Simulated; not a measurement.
# IrO3Ba, r2SCAN +U: a self-consistent calculation at fixed positions

Program: an electronic-structure code (development build), plane waves with its own PAW datasets. The cell is a known structure type with other elements put in, at an estimated volume. It was generated, and needn't be a real material.

## Input

Lengths are in Å, energies in eV and positions fractional. Keys for the starting density, mixing and convergence are left out.

```yaml
crystal:
  lattice:
    - [3.98738051, 0.0, 0.0]
    - [0.0, 3.98738051, 0.0]
    - [0.0, 0.0, 3.98738051]
  atoms:
    - { symbol: Ir, position: [0.0, 0.0, 0.0], spin: 5.0 }
    - { symbol: O, position: [0.5, 0.0, 0.0] }
    - { symbol: O, position: [0.0, 0.5, 0.0] }
    - { symbol: O, position: [0.0, 0.0, 0.5] }
    - { symbol: Ba, position: [0.5, 0.5, 0.5] }
kpoints:
  mp_grid: { grid: [5, 5, 5], shift: [0.5, 0.5, 0.5] }
magnetization:
  spin_polarized: true
scf:
  occupations: { method: fermi_dirac }
hamiltonian:
  pseudopotentials: { kind: paw }
  xc: r2scan
  hubbard:
    projectors: all-electron-ortho-atomic
    sites: [{ species: Ir, l: d, u_eff: 1.09 }]
basis:
  ecutwfc: 500
```

## Result

- Free energy: -19618.9302 eV per cell, -3923.7860 eV per atom (its zero depends on the PAW datasets)
- Energy extrapolated to zero smearing: -19618.8829 eV per cell
- Valence electrons: 45
- k-points at the start of the run: 10
- Spin: collinear, with every site's spin moment under 0.01 μB

Electrons near each atom are the smooth valence density's integral over a sphere (radii in Å: Ir 1.40, O 0.95, Ba 1.40). The spheres may overlap, only waves up to 11 Å⁻¹ are summed, and the values aren't ionic charges.

| Atom | Electrons |
|---|---|
| Ir 1 | 16.49 |
| O 2 | 5.78 |
| O 3 | 5.78 |
| O 4 | 5.78 |
| Ba 5 | 7.43 |

Eigenvalues of the Hubbard occupation matrices (spin up; spin down):

- Ir 1 5d: 0.40 0.40 0.91 0.91 0.91; 0.40 0.40 0.91 0.91 0.91

Long-wave Fourier components of the smooth valence density, as its integral over the cell times exp(-iG·r), in electrons:

| h k l | d, Å | Re | Im |
|---|---|---|---|
| 0 0 1 | 3.987 | 12.0 | 0.00 |
| 0 1 0 | 3.987 | 12.0 | 0.00 |
| 1 0 0 | 3.987 | 12.0 | 0.00 |
| 0 1 1 | 2.820 | 7.87 | 0.00 |
| 0 1 -1 | 2.820 | 7.87 | 0.00 |
| 1 0 1 | 2.820 | 7.87 | 0.00 |
| 1 0 -1 | 2.820 | 7.87 | 0.00 |
| 1 1 0 | 2.820 | 7.87 | 0.00 |
| 1 -1 0 | 2.820 | 7.87 | 0.00 |
| 1 1 1 | 2.302 | -5.37 | 0.00 |
| 1 1 -1 | 2.302 | -5.37 | 0.00 |
| 1 -1 1 | 2.302 | -5.37 | 0.00 |
| 1 -1 -1 | 2.302 | -5.37 | 0.00 |
| 0 0 2 | 1.994 | 15.6 | 0.00 |

This state isn't known to be the ground state.
